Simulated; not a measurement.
# Li4Cl4O8, a composed functional: a self-consistent calculation at fixed positions

Program: an electronic-structure code (development build), plane waves with its own PAW datasets. The cell is a slab in vacuum. It was generated, and needn't be a real material.

## Input

Lengths are in Å, energies in eV and positions fractional. Keys for the starting density, mixing and convergence are left out.

```yaml
crystal:
  lattice:
    - [10.424369, 0.0, 0.0]
    - [0.091576, 4.760592, 0.0]
    - [0.0, 0.0, 12.180932]
  atoms:
    - { symbol: Li, position: [0.25737, 0.244663, 0.232456] }
    - { symbol: Li, position: [0.747327, 0.754898, 0.03539] }
    - { symbol: Li, position: [0.248316, 0.767576, 0.041454] }
    - { symbol: Li, position: [0.758129, 0.247379, 0.232607] }
    - { symbol: Cl, position: [0.082766, 0.734068, 0.233676] }
    - { symbol: Cl, position: [0.577569, 0.75242, 0.224375] }
    - { symbol: Cl, position: [0.433177, 0.260414, 0.023777] }
    - { symbol: Cl, position: [0.93209, 0.235449, 0.045097] }
    - { symbol: O, position: [0.159092, 0.544866, 0.159093] }
    - { symbol: O, position: [0.653561, 0.938355, 0.171586] }
    - { symbol: O, position: [0.163113, 0.937677, 0.310452] }
    - { symbol: O, position: [0.656999, 0.536084, 0.318741] }
    - { symbol: O, position: [0.364958, 0.030616, 0.104996] }
    - { symbol: O, position: [0.844442, 0.450793, 0.10852] }
    - { symbol: O, position: [0.335748, 0.432599, 0.351931] }
    - { symbol: O, position: [0.859862, 0.056995, 0.355578] }
kpoints:
  mp_grid: { grid: [2, 4, 1], shift: [0.5, 0.0, 0.0] }
magnetization:
  spin_polarized: false
scf:
  occupations: { method: fermi_dirac }
  lower_state_search: "off"
hamiltonian:
  pseudopotentials: { kind: paw }
  xc: { exchange: r2scan, correlation: pbe }
basis:
  ecutwfc: 500
```

## Result

- Free energy: -9682.7468 eV per cell, -605.1717 eV per atom (its zero depends on the PAW datasets)
- Energy extrapolated to zero smearing: -9682.4086 eV per cell
- Valence electrons: 88
- k-points at the start of the run: 4
- Spin: not polarised

Electrons near each atom are the smooth valence density's integral over a sphere (radii in Å: Li 1.40, Cl 1.28, O 0.95). The spheres may overlap, only waves up to 11 Å⁻¹ are summed, and the values aren't ionic charges.

| Atom | Electrons |
|---|---|
| Li 1 | 3.40 |
| Li 2 | 2.65 |
| Li 3 | 2.82 |
| Li 4 | 3.27 |
| Cl 5 | 7.51 |
| Cl 6 | 7.83 |
| Cl 7 | 6.55 |
| Cl 8 | 6.80 |
| O 9 | 5.92 |
| O 10 | 6.17 |
| O 11 | 5.66 |
| O 12 | 5.51 |
| O 13 | 5.73 |
| O 14 | 5.85 |
| O 15 | 5.25 |
| O 16 | 5.24 |

Long-wave Fourier components of the smooth valence density, as its integral over the cell times exp(-iG·r), in electrons:

| h k l | d, Å | Re | Im |
|---|---|---|---|
| 0 0 1 | 12.181 | 23.7 | -61.0 |
| 1 0 0 | 10.422 | -0.36 | -0.46 |
| 1 0 1 | 7.919 | -1.33 | -0.49 |
| 1 0 -1 | 7.919 | -1.01 | 0.58 |
| 0 0 2 | 6.090 | -14.4 | -13.1 |
| 1 0 2 | 5.258 | 0.24 | 0.23 |
| 1 0 -2 | 5.258 | -1.41 | 0.07 |
| 2 0 0 | 5.211 | -11.4 | 0.97 |
| 2 0 1 | 4.791 | -6.56 | 18.7 |
| 2 0 -1 | 4.791 | 11.9 | -3.57 |
| 0 1 0 | 4.761 | -0.15 | -0.94 |
| 0 1 1 | 4.434 | 5.44 | -3.98 |
| 0 1 -1 | 4.434 | -4.84 | -4.55 |
| 1 1 0 | 4.362 | 0.10 | -0.27 |

This state isn't known to be the ground state.
